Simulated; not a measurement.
# Ni2C2O6, PBE: a self-consistent calculation at fixed positions

Program: an electronic-structure code (development build), plane waves with its own PAW datasets. The cell is a known structure type with other elements put in, at an estimated volume. It was generated, and needn't be a real material.

## Input

Lengths are in Å, energies in eV and positions fractional. Keys for the starting density, mixing and convergence are left out.

```yaml
crystal:
  lattice:
    - [4.46124521, 0.0, 0.0]
    - [-2.2306226, 3.86355767, 0.0]
    - [-2.2306226, 1.28785222, 4.37338266]
  atoms:
    - { symbol: Ni, position: [0.0, 0.0, 0.0], spin: 2.0 }
    - { symbol: Ni, position: [0.5, 0.5, 0.5], spin: -2.0 }
    - { symbol: C, position: [0.25, 0.75, 0.75] }
    - { symbol: C, position: [0.75, 0.25, 0.25] }
    - { symbol: O, position: [0.5311, 0.75, 0.75] }
    - { symbol: O, position: [0.25, 0.0311, 0.75] }
    - { symbol: O, position: [0.9689, 0.4689, 0.75] }
    - { symbol: O, position: [0.4689, 0.25, 0.25] }
    - { symbol: O, position: [0.75, 0.9689, 0.25] }
    - { symbol: O, position: [0.0311, 0.5311, 0.25] }
kpoints:
  mp_grid: { grid: [5, 5, 4], shift: [0.0, 0.0, 0.0] }
magnetization:
  spin_polarized: true
  magnetic_field: -128.91
scf:
  occupations: { method: fermi_dirac }
hamiltonian:
  pseudopotentials: { kind: paw }
  xc: pbe
basis:
  ecutwfc: 420
```

## Result

- Free energy: -15580.3935 eV per cell, -1558.0393 eV per atom (its zero depends on the PAW datasets)
- Energy extrapolated to zero smearing: -15580.3933 eV per cell
- Valence electrons: 80
- k-points at the start of the run: 51
- Spin: collinear
- Total spin moment of the cell: about 0.0 μB

Electrons near each atom are the smooth valence density's integral over a sphere (radii in Å: Ni 1.38, C 1.06, O 0.95). The spheres may overlap, only waves up to 11 Å⁻¹ are summed, and the values aren't ionic charges. The spin moments are the program's own, from other spheres that don't overlap.

| Atom | Electrons | Spin moment, μB |
|---|---|---|
| Ni 1 | 18.38 | 1.49 |
| Ni 2 | 18.38 | -1.49 |
| C 3 | 6.41 | 0.00 |
| C 4 | 6.41 | 0.00 |
| O 5 | 6.09 | 0.00 |
| O 6 | 6.09 | 0.00 |
| O 7 | 6.09 | 0.00 |
| O 8 | 6.09 | 0.00 |
| O 9 | 6.09 | 0.00 |
| O 10 | 6.09 | 0.00 |

Long-wave Fourier components of the smooth valence density, as its integral over the cell times exp(-iG·r), in electrons:

| h k l | d, Å | Re | Im |
|---|---|---|---|
| 0 1 1 | 3.329 | 18.0 | 0.00 |
| 1 0 -1 | 3.329 | 18.0 | 0.00 |
| 1 -1 0 | 3.329 | 18.0 | 0.00 |
| 0 1 -1 | 2.501 | 32.5 | 0.00 |
| 1 0 1 | 2.501 | 32.5 | 0.00 |
| 1 -1 -2 | 2.501 | 32.5 | 0.00 |
| 1 1 0 | 2.231 | 16.3 | 0.00 |
| 1 -2 -1 | 2.231 | 16.3 | 0.00 |
| 2 -1 -1 | 2.231 | 16.3 | 0.00 |
| 0 0 2 | 2.187 | -0.65 | 0.00 |
| 1 1 1 | 1.987 | 14.2 | 0.00 |
| 1 1 -1 | 1.987 | -14.2 | 0.00 |
| 1 -2 0 | 1.987 | 14.2 | 0.00 |
| 1 -2 -2 | 1.987 | -14.2 | 0.00 |

This state isn't known to be the ground state.
